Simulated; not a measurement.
# Fe2O2Cl2, HSE06: a self-consistent calculation at fixed positions

Program: an electronic-structure code (development build), plane waves with its own PAW datasets. The cell is strained, with displaced atoms. It was generated, and needn't be a real material.

## Input

Lengths are in Å, energies in eV and positions fractional. Keys for the starting density, mixing and convergence are left out.

```yaml
crystal:
  lattice:
    - [3.71048, -0.021152, -0.005577]
    - [-0.044843, 7.882599, 0.006713]
    - [-0.004908, 0.002786, 3.261218]
  atoms:
    - { symbol: Fe, position: [0.987053, 0.119085, 0.493462] }
    - { symbol: Fe, position: [0.476739, 0.912324, 0.017716] }
    - { symbol: O, position: [0.966338, 0.904712, 0.000158] }
    - { symbol: O, position: [0.432481, 0.099071, 0.510636] }
    - { symbol: Cl, position: [0.968673, 0.293716, 0.995743] }
    - { symbol: Cl, position: [0.50324, 0.696548, 0.492557] }
kpoints:
  mp_grid: { grid: [3, 2, 4], shift: [0, 0, 0] }
magnetization:
  spin_polarized: false
scf:
  occupations: { method: gaussian, width: 0.0607 }
hamiltonian:
  pseudopotentials: { kind: paw }
  xc: hse06
basis:
  ecutwfc: 420
```

## Result

The hybrid ran on the mesh above. Its free energy and density were then corrected to a 5×3×6 mesh, by adding the change that a PBE run showed between the two meshes.

- Free energy: -12249.7918 eV per cell, -2041.6320 eV per atom (its zero depends on the PAW datasets)
- Valence electrons: 58
- k-points at the start of the run: 14
- Spin: not polarised

Electrons near each atom are the smooth valence density's integral over a sphere (radii in Å: Fe 1.40, O 0.95, Cl 1.28). The spheres may overlap, only waves up to 11 Å⁻¹ are summed, and the values aren't ionic charges.

| Atom | Electrons |
|---|---|
| Fe 1 | 16.77 |
| Fe 2 | 16.14 |
| O 3 | 5.65 |
| O 4 | 5.76 |
| Cl 5 | 6.40 |
| Cl 6 | 6.21 |

Long-wave Fourier components of the smooth valence density, as its integral over the cell times exp(-iG·r), in electrons:

| h k l | d, Å | Re | Im |
|---|---|---|---|
| 0 1 0 | 7.882 | 29.3 | -2.54 |
| 0 2 0 | 3.941 | 2.36 | -2.01 |
| 1 0 0 | 3.710 | 0.36 | -0.87 |
| 1 -1 0 | 3.372 | -1.33 | 15.0 |
| 1 1 0 | 3.342 | -0.24 | -18.4 |
| 0 0 1 | 3.261 | -0.04 | -1.59 |
| 0 1 1 | 3.015 | 2.33 | 10.8 |
| 0 1 -1 | 3.012 | 0.80 | 13.1 |
| 1 -2 0 | 2.717 | -3.49 | 8.09 |
| 1 2 0 | 2.686 | -4.33 | -10.9 |
| 0 3 0 | 2.627 | -5.17 | 2.64 |
| 0 2 1 | 2.515 | 4.53 | 28.9 |
| 0 2 -1 | 2.510 | 3.08 | 29.7 |
| 1 0 -1 | 2.453 | -7.68 | -0.06 |

This state isn't known to be the ground state.
